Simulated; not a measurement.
# Ga4Sr3, PBE: a self-consistent calculation at fixed positions

Program: an electronic-structure code (development build), plane waves with its own PAW datasets. The cell is disordered. It was generated, and needn't be a real material.

## Input

Lengths are in Å, energies in eV and positions fractional. Keys for the starting density, mixing and convergence are left out.

```yaml
crystal:
  lattice:
    - [6.383834, -0.143991, -0.913303]
    - [-0.533303, 5.422754, -0.301895]
    - [-0.24274, -0.167546, 6.046313]
  atoms:
    - { symbol: Ga, position: [0.762947, 0.412766, 0.115012] }
    - { symbol: Ga, position: [0.003266, 0.286694, 0.817696] }
    - { symbol: Ga, position: [0.97189, 0.624219, 0.520276] }
    - { symbol: Ga, position: [0.358463, 0.385062, 0.170263] }
    - { symbol: Sr, position: [0.433556, 0.503904, 0.693147] }
    - { symbol: Sr, position: [0.116115, 0.848166, 0.101826] }
    - { symbol: Sr, position: [0.64779, 0.006512, 0.422104] }
kpoints:
  mp_grid: { grid: [3, 4, 3], shift: [0.5, 0.0, 0.0] }
magnetization:
  spin_polarized: false
scf:
  occupations: { method: fermi_dirac }
  lower_state_search: "off"
hamiltonian:
  pseudopotentials: { kind: paw }
  xc: pbe
basis:
  ecutwfc: 420
```

## Result

- Free energy: -25765.6272 eV per cell, -3680.8039 eV per atom (its zero depends on the PAW datasets)
- Energy extrapolated to zero smearing: -25765.5492 eV per cell
- Valence electrons: 82
- k-points at the start of the run: 19
- Spin: not polarised

Electrons near each atom are the smooth valence density's integral over a sphere (radii in Å: Ga 1.40, Sr 1.40). The spheres may overlap, only waves up to 11 Å⁻¹ are summed, and the values aren't ionic charges.

| Atom | Electrons |
|---|---|
| Ga 1 | 11.97 |
| Ga 2 | 11.96 |
| Ga 3 | 11.93 |
| Ga 4 | 11.98 |
| Sr 5 | 8.10 |
| Sr 6 | 8.11 |
| Sr 7 | 8.10 |

Long-wave Fourier components of the smooth valence density, as its integral over the cell times exp(-iG·r), in electrons:

| h k l | d, Å | Re | Im |
|---|---|---|---|
| 1 0 0 | 6.293 | 10.9 | 2.18 |
| 0 0 1 | 5.923 | 4.28 | -6.93 |
| 0 1 0 | 5.396 | -24.9 | -10.7 |
| 1 0 -1 | 4.794 | -1.12 | -15.6 |
| 1 -1 0 | 4.382 | -2.98 | -3.87 |
| 0 1 -1 | 4.206 | -6.04 | -13.6 |
| 1 0 1 | 3.953 | 2.08 | 5.33 |
| 1 1 0 | 3.860 | 1.18 | 5.57 |
| 0 1 1 | 3.802 | -3.06 | -15.2 |
| 1 -1 -1 | 3.612 | 21.2 | -1.68 |
| 1 1 -1 | 3.557 | 3.67 | -12.4 |
| 1 -1 1 | 3.440 | -9.05 | -2.71 |
| 2 0 0 | 3.146 | 9.24 | 7.55 |
| 2 0 -1 | 3.029 | -12.5 | -19.0 |

This state isn't known to be the ground state.
